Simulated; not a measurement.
# Yb2Br2O4H4, PBEsol: a self-consistent calculation at fixed positions

Program: an electronic-structure code (development build), plane waves with its own PAW datasets. The cell is a known structure type with other elements put in, at an estimated volume. It was generated, and needn't be a real material.

## Input

Lengths are in Å, energies in eV and positions fractional. Keys for the starting density, mixing and convergence are left out.

```yaml
crystal:
  lattice:
    - [6.27417976, 0.0, 0.0]
    - [0.0, 3.56459124, 0.0]
    - [-1.71096877, 0.0, 6.42307171]
  atoms:
    - { symbol: Yb, position: [0.27931, 0.25, 0.10637] }
    - { symbol: Yb, position: [0.72069, 0.75, 0.89363] }
    - { symbol: Br, position: [0.2271, 0.75, 0.4222] }
    - { symbol: Br, position: [0.7729, 0.25, 0.5778] }
    - { symbol: O, position: [0.1052, 0.75, 0.906] }
    - { symbol: O, position: [0.8948, 0.25, 0.094] }
    - { symbol: H, position: [0.131, 0.75, 0.7645] }
    - { symbol: H, position: [0.869, 0.25, 0.2355] }
    - { symbol: O, position: [0.5412, 0.75, 0.1582] }
    - { symbol: O, position: [0.4588, 0.25, 0.8418] }
    - { symbol: H, position: [0.6442, 0.75, 0.2996] }
    - { symbol: H, position: [0.3558, 0.25, 0.7004] }
kpoints:
  mp_grid: { grid: [3, 5, 3], shift: [0.5, 0.5, 0.0] }
magnetization:
  spin_polarized: false
scf:
  occupations: { method: fermi_dirac }
  lower_state_search: "off"
hamiltonian:
  pseudopotentials: { kind: paw }
  xc: pbesol
basis:
  ecutwfc: 420
```

## Result

- Free energy: -35143.0284 eV per cell, -2928.5857 eV per atom (its zero depends on the PAW datasets)
- Energy extrapolated to zero smearing: -35142.7331 eV per cell
- Valence electrons: 90
- k-points at the start of the run: 15
- Spin: not polarised

Electrons near each atom are the smooth valence density's integral over a sphere (radii in Å: Yb 1.40, Br 1.40, O 0.95, H 0.66). The spheres may overlap, only waves up to 11 Å⁻¹ are summed, and the values aren't ionic charges.

| Atom | Electrons |
|---|---|
| Yb 1 | 22.03 |
| Yb 2 | 22.03 |
| Br 3 | 6.13 |
| Br 4 | 6.13 |
| O 5 | 5.83 |
| O 6 | 5.83 |
| H 7 | 0.98 |
| H 8 | 0.98 |
| O 9 | 5.83 |
| O 10 | 5.83 |
| H 11 | 0.98 |
| H 12 | 0.98 |

Long-wave Fourier components of the smooth valence density, as its integral over the cell times exp(-iG·r), in electrons:

| h k l | d, Å | Re | Im |
|---|---|---|---|
| 0 0 1 | 6.423 | 38.9 | 0.00 |
| 1 0 0 | 6.063 | -8.07 | 0.00 |
| 1 0 -1 | 5.115 | 16.0 | 0.00 |
| 1 0 1 | 3.933 | -23.9 | 0.00 |
| 0 0 2 | 3.212 | 9.31 | 0.00 |
| 1 0 -2 | 3.199 | 25.2 | 0.00 |
| 0 1 1 | 3.117 | -15.2 | 0.00 |
| 0 1 -1 | 3.117 | 15.2 | 0.00 |
| 1 1 0 | 3.073 | -23.4 | 0.00 |
| 1 -1 0 | 3.073 | 23.4 | 0.00 |
| 2 0 -1 | 3.062 | -20.7 | 0.00 |
| 2 0 0 | 3.031 | -26.4 | 0.00 |
| 1 1 -1 | 2.925 | -17.6 | 0.00 |
| 1 -1 -1 | 2.925 | 17.6 | 0.00 |

This state isn't known to be the ground state.
